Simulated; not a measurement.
# Al3AsO8H2, PBE: a self-consistent calculation at fixed positions

Program: an electronic-structure code (development build), plane waves with its own PAW datasets. The cell is a stack of two films. It was generated, and needn't be a real material.

## Input

Lengths are in Å, energies in eV and positions fractional. Keys for the starting density, mixing and convergence are left out.

```yaml
crystal:
  lattice:
    - [4.913225, 0.116119, 0.064852]
    - [0.004328, 4.416931, -0.016028]
    - [0.093424, -0.02223, 6.887177]
  atoms:
    - { symbol: Al, position: [0.951977, 0.147664, 0.392972] }
    - { symbol: As, position: [0.449373, 0.150712, 0.132071] }
    - { symbol: O, position: [0.579289, 0.744582, 0.132534] }
    - { symbol: O, position: [0.586781, 0.305248, 0.414425] }
    - { symbol: O, position: [0.039614, 0.307204, 0.129994] }
    - { symbol: O, position: [0.082456, 0.78382, 0.3827] }
    - { symbol: Al, position: [0.516837, 0.548724, 0.698623] }
    - { symbol: Al, position: [0.012134, 0.983494, 0.878514] }
    - { symbol: O, position: [0.85955, 0.748253, 0.696402] }
    - { symbol: O, position: [0.363739, 0.75666, 0.885006] }
    - { symbol: O, position: [0.168318, 0.242064, 0.684093] }
    - { symbol: O, position: [0.666182, 0.236466, 0.886827] }
    - { symbol: H, position: [0.020191, 0.452763, 0.704365] }
    - { symbol: H, position: [0.550313, 0.044852, 0.878208] }
kpoints:
  mp_grid: { grid: [4, 4, 3], shift: [0.0, 0.0, 0.5] }
magnetization:
  spin_polarized: false
scf:
  occupations: { method: fermi_dirac }
  lower_state_search: "off"
hamiltonian:
  pseudopotentials: { kind: paw }
  xc: pbe
basis:
  ecutwfc: 420
```

## Result

- Free energy: -11036.6617 eV per cell, -788.3330 eV per atom (its zero depends on the PAW datasets)
- Energy extrapolated to zero smearing: -11036.5122 eV per cell
- Valence electrons: 74
- k-points at the start of the run: 26
- Spin: not polarised

Electrons near each atom are the smooth valence density's integral over a sphere (radii in Å: Al 1.40, As 1.40, O 0.95, H 0.66). The spheres may overlap, only waves up to 11 Å⁻¹ are summed, and the values aren't ionic charges.

| Atom | Electrons |
|---|---|
| Al 1 | 2.98 |
| As 2 | 14.16 |
| O 3 | 5.45 |
| O 4 | 5.58 |
| O 5 | 5.54 |
| O 6 | 5.54 |
| Al 7 | 2.93 |
| Al 8 | 2.96 |
| O 9 | 5.73 |
| O 10 | 5.75 |
| O 11 | 5.74 |
| O 12 | 5.88 |
| H 13 | 0.72 |
| H 14 | 0.98 |

Long-wave Fourier components of the smooth valence density, as its integral over the cell times exp(-iG·r), in electrons:

| h k l | d, Å | Re | Im |
|---|---|---|---|
| 0 0 1 | 6.885 | 11.6 | -3.58 |
| 1 0 0 | 4.912 | -9.81 | -1.88 |
| 0 1 0 | 4.415 | 5.88 | -9.78 |
| 1 0 1 | 4.050 | -15.5 | 6.54 |
| 1 0 -1 | 3.949 | -11.4 | -9.08 |
| 0 1 -1 | 3.730 | 11.1 | -1.61 |
| 0 1 1 | 3.704 | -1.08 | -7.97 |
| 0 0 2 | 3.443 | -5.75 | -6.73 |
| 1 1 0 | 3.325 | -6.21 | 4.22 |
| 1 -1 0 | 3.244 | -3.43 | -9.60 |
| 1 1 1 | 3.009 | -3.89 | -3.39 |
| 1 1 -1 | 2.979 | -8.13 | -8.67 |
| 1 -1 1 | 2.961 | -13.4 | 10.6 |
| 1 -1 -1 | 2.909 | -1.94 | 2.83 |

This state isn't known to be the ground state.
